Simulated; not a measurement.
# Mg8Ce4, PBE: a self-consistent calculation at fixed positions

Program: an electronic-structure code (development build), plane waves with its own PAW datasets. The cell is a known structure type with other elements put in, at an estimated volume. It was generated, and needn't be a real material.

## Input

Lengths are in Å, energies in eV and positions fractional. Keys for the starting density, mixing and convergence are left out.

```yaml
crystal:
  lattice:
    - [4.34956205, 4.34956205, 8.6991241]
    - [-4.34956205, 4.34956205, 0.0]
    - [4.34956205, 4.34956205, 0.0]
  atoms:
    - { symbol: Mg, position: [0.125, 0.5, 0.625] }
    - { symbol: Mg, position: [0.625, 0.0, 0.625] }
    - { symbol: Mg, position: [0.375, 0.75, 0.625] }
    - { symbol: Mg, position: [0.875, 0.25, 0.625] }
    - { symbol: Mg, position: [0.125, 0.5, 0.125] }
    - { symbol: Mg, position: [0.625, 0.0, 0.125] }
    - { symbol: Mg, position: [0.375, 0.25, 0.625] }
    - { symbol: Mg, position: [0.875, 0.75, 0.625] }
    - { symbol: Ce, position: [0.0, 0.0, 0.0] }
    - { symbol: Ce, position: [0.5, 0.5, 0.0] }
    - { symbol: Ce, position: [0.25, 0.0, 0.25] }
    - { symbol: Ce, position: [0.75, 0.5, 0.25] }
kpoints:
  mp_grid: { grid: [2, 3, 4], shift: [0.5, 0.0, 0.0] }
magnetization:
  spin_polarized: true
scf:
  occupations: { method: methfessel_paxton, width: 0.209 }
hamiltonian:
  pseudopotentials: { kind: paw }
  xc: pbe
basis:
  ecutwfc: 420
```

## Result

- Free energy: -41692.6449 eV per cell, -3474.3871 eV per atom (its zero depends on the PAW datasets)
- Energy extrapolated to zero smearing: -41692.6375 eV per cell
- Valence electrons: 128
- k-points at the start of the run: 8
- Spin: collinear
- Total spin moment of the cell: about 4.5 μB

Electrons near each atom are the smooth valence density's integral over a sphere (radii in Å: Mg 1.40, Ce 1.40). The spheres may overlap, only waves up to 11 Å⁻¹ are summed, and the values aren't ionic charges. The spin moments are the program's own, from other spheres that don't overlap.

| Atom | Electrons | Spin moment, μB |
|---|---|---|
| Mg 1 | 8.93 | -0.01 |
| Mg 2 | 8.93 | -0.01 |
| Mg 3 | 8.93 | -0.01 |
| Mg 4 | 8.93 | -0.01 |
| Mg 5 | 8.93 | -0.01 |
| Mg 6 | 8.93 | -0.01 |
| Mg 7 | 8.93 | -0.01 |
| Mg 8 | 8.93 | -0.01 |
| Ce 9 | 9.28 | 1.04 |
| Ce 10 | 9.28 | 1.04 |
| Ce 11 | 9.28 | 1.04 |
| Ce 12 | 9.28 | 1.04 |

Long-wave Fourier components of the smooth valence density, as its integral over the cell times exp(-iG·r), in electrons:

| h k l | d, Å | Re | Im |
|---|---|---|---|
| 0 0 1 | 5.022 | -7.88 | 7.88 |
| 1 1 0 | 5.022 | -7.88 | 7.88 |
| 1 -1 0 | 5.022 | -7.88 | 7.88 |
| 2 0 1 | 5.022 | -7.88 | -7.88 |
| 0 2 0 | 3.076 | 18.7 | 0.00 |
| 1 1 -1 | 3.076 | 18.8 | 0.00 |
| 1 -1 -1 | 3.076 | 18.8 | 0.00 |
| 2 0 2 | 3.076 | 18.8 | 0.00 |
| 3 1 1 | 3.076 | 18.8 | 0.00 |
| 3 -1 1 | 3.076 | 18.8 | 0.00 |
| 0 2 1 | 2.623 | 26.0 | -26.0 |
| 0 2 -1 | 2.623 | 26.0 | 26.0 |
| 1 1 2 | 2.623 | 26.0 | 26.0 |
| 1 -1 2 | 2.623 | 26.0 | 26.0 |

This state isn't known to be the ground state. An open f shell has many self-consistent states, and a run often ends in a higher one.
